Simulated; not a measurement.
# Mn2Sr2P2, a composed functional: a self-consistent calculation at fixed positions

Program: an electronic-structure code (development build), plane waves with its own PAW datasets. The cell is a known structure type with other elements put in, at an estimated volume. It was generated, and needn't be a real material.

## Input

Lengths are in Å, energies in eV and positions fractional. Keys for the starting density, mixing and convergence are left out.

```yaml
crystal:
  lattice:
    - [4.408956, 0.0, 0.0]
    - [0.0, 4.408956, 0.0]
    - [0.0, 0.0, 7.535307]
  atoms:
    - { symbol: Mn, position: [0.0, 0.0, 0.0] }
    - { symbol: Mn, position: [0.5, 0.5, 0.0] }
    - { symbol: Sr, position: [0.5, 0.0, 0.6665] }
    - { symbol: Sr, position: [0.0, 0.5, 0.3335] }
    - { symbol: P, position: [0.5, 0.0, 0.2056] }
    - { symbol: P, position: [0.0, 0.5, 0.7944] }
kpoints:
  mp_grid: { grid: [4, 4, 3], shift: [0.0, 0.0, 0.0] }
magnetization:
  spin_polarized: false
scf:
  occupations: { method: gaussian, width: 0.0869 }
  lower_state_search: "off"
hamiltonian:
  pseudopotentials: { kind: paw }
  xc: { exchange: { rpbe: 0.7, pbe: 0.3 }, correlation: pbe }
basis:
  ecutwfc: 420
```

## Result

- Free energy: -16418.3563 eV per cell, -2736.3927 eV per atom (its zero depends on the PAW datasets)
- Energy extrapolated to zero smearing: -16418.3281 eV per cell
- Valence electrons: 60
- k-points at the start of the run: 12
- Spin: not polarised

Electrons near each atom are the smooth valence density's integral over a sphere (radii in Å: Mn 1.40, Sr 1.40, P 1.39). The spheres may overlap, only waves up to 11 Å⁻¹ are summed, and the values aren't ionic charges.

| Atom | Electrons |
|---|---|
| Mn 1 | 14.11 |
| Mn 2 | 14.11 |
| Sr 3 | 8.04 |
| Sr 4 | 8.04 |
| P 5 | 4.34 |
| P 6 | 4.34 |

Long-wave Fourier components of the smooth valence density, as its integral over the cell times exp(-iG·r), in electrons:

| h k l | d, Å | Re | Im |
|---|---|---|---|
| 0 0 1 | 7.535 | 22.1 | 0.00 |
| 0 1 1 | 3.805 | 0.00 | 4.98 |
| 0 1 -1 | 3.805 | 0.00 | -4.98 |
| 1 0 1 | 3.805 | 0.00 | -4.98 |
| 1 0 -1 | 3.805 | 0.00 | 4.98 |
| 0 0 2 | 3.768 | 12.9 | 0.00 |
| 1 1 0 | 3.118 | 7.68 | 0.00 |
| 1 -1 0 | 3.118 | 7.68 | 0.00 |
| 1 1 1 | 2.881 | 23.9 | 0.00 |
| 1 1 -1 | 2.881 | 23.9 | 0.00 |
| 1 -1 1 | 2.881 | 23.9 | 0.00 |
| 1 -1 -1 | 2.881 | 23.9 | 0.00 |
| 0 1 2 | 2.864 | 0.00 | -9.09 |
| 0 1 -2 | 2.864 | 0.00 | 9.09 |

This state isn't known to be the ground state.
